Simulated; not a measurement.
# NbF10ZnSn, a composed functional: a self-consistent calculation at fixed positions

Program: an electronic-structure code (development build), plane waves with its own PAW datasets. The cell is a stack of two films. It was generated, and needn't be a real material.

## Input

Lengths are in Å, energies in eV and positions fractional. Keys for the starting density, mixing and convergence are left out.

```yaml
crystal:
  lattice:
    - [5.368767, -0.000573, 0.000218]
    - [2.123899, -4.260309, 0.001279]
    - [0.00036, -0.002481, 8.861669]
  atoms:
    - { symbol: Nb, position: [0.717891, 0.407268, 0.131619] }
    - { symbol: F, position: [0.921175, 0.295594, 0.313231] }
    - { symbol: F, position: [0.712152, 0.900161, 0.137164] }
    - { symbol: F, position: [0.356496, 0.574846, 0.210747] }
    - { symbol: F, position: [0.089162, 0.217464, 0.051336] }
    - { symbol: Zn, position: [0.055954, 0.118211, 0.523236] }
    - { symbol: F, position: [0.810747, 0.626695, 0.481498] }
    - { symbol: F, position: [0.633922, 0.633559, 0.818317] }
    - { symbol: F, position: [0.703276, 0.081877, 0.696417] }
    - { symbol: F, position: [0.282383, 0.599194, 0.571429] }
    - { symbol: F, position: [0.155236, 0.260172, 0.798173] }
    - { symbol: F, position: [0.09069, 0.78738, 0.917179] }
    - { symbol: Sn, position: [0.404411, 0.435409, 0.809543] }
kpoints:
  mp_grid: { grid: [4, 4, 2], shift: [0.5, 0.5, 0.0] }
magnetization:
  spin_polarized: true
scf:
  occupations: { method: fermi_dirac }
hamiltonian:
  pseudopotentials: { kind: paw }
  xc: { exchange: { pbe: 0.85, rpbe: 0.15 }, correlation: lda }
basis:
  ecutwfc: 420
```

## Result

- Free energy: -22214.0088 eV per cell, -1708.7699 eV per atom (its zero depends on the PAW datasets)
- Energy extrapolated to zero smearing: -22214.0002 eV per cell
- Valence electrons: 109
- k-points at the start of the run: 16
- Spin: collinear
- Total spin moment of the cell: about 0.9 μB

Electrons near each atom are the smooth valence density's integral over a sphere (radii in Å: Nb 1.40, F 0.96, Zn 1.40, Sn 1.40). The spheres may overlap, only waves up to 11 Å⁻¹ are summed, and the values aren't ionic charges. The spin moments are the program's own, from other spheres that don't overlap.

| Atom | Electrons | Spin moment, μB |
|---|---|---|
| Nb 1 | 11.49 | 0.33 |
| F 2 | 6.76 | 0.04 |
| F 3 | 6.64 | 0.02 |
| F 4 | 6.71 | -0.01 |
| F 5 | 6.71 | -0.01 |
| Zn 6 | 10.63 | 0.00 |
| F 7 | 6.61 | -0.01 |
| F 8 | 6.73 | 0.02 |
| F 9 | 6.69 | 0.01 |
| F 10 | 6.64 | 0.00 |
| F 11 | 6.76 | 0.01 |
| F 12 | 6.69 | 0.02 |
| Sn 13 | 12.82 | 0.01 |

Long-wave Fourier components of the smooth valence density, as its integral over the cell times exp(-iG·r), in electrons:

| h k l | d, Å | Re | Im |
|---|---|---|---|
| 0 0 1 | 8.862 | 6.87 | 9.52 |
| 1 0 0 | 4.804 | 8.37 | 2.53 |
| 0 0 2 | 4.431 | -5.73 | -6.86 |
| 1 1 0 | 4.271 | 14.4 | -8.46 |
| 0 1 0 | 4.260 | -17.6 | -11.0 |
| 1 0 -1 | 4.224 | -22.1 | 7.71 |
| 1 0 1 | 4.223 | 4.90 | -6.79 |
| 1 1 1 | 3.848 | -13.0 | 3.38 |
| 1 1 -1 | 3.847 | 14.1 | 4.84 |
| 0 1 1 | 3.840 | -4.46 | 0.52 |
| 0 1 -1 | 3.839 | -3.98 | -0.57 |
| 1 0 -2 | 3.257 | 12.7 | -7.66 |
| 1 0 2 | 3.257 | 30.6 | -0.66 |
| 1 1 2 | 3.076 | -0.03 | -14.8 |

This state isn't known to be the ground state.
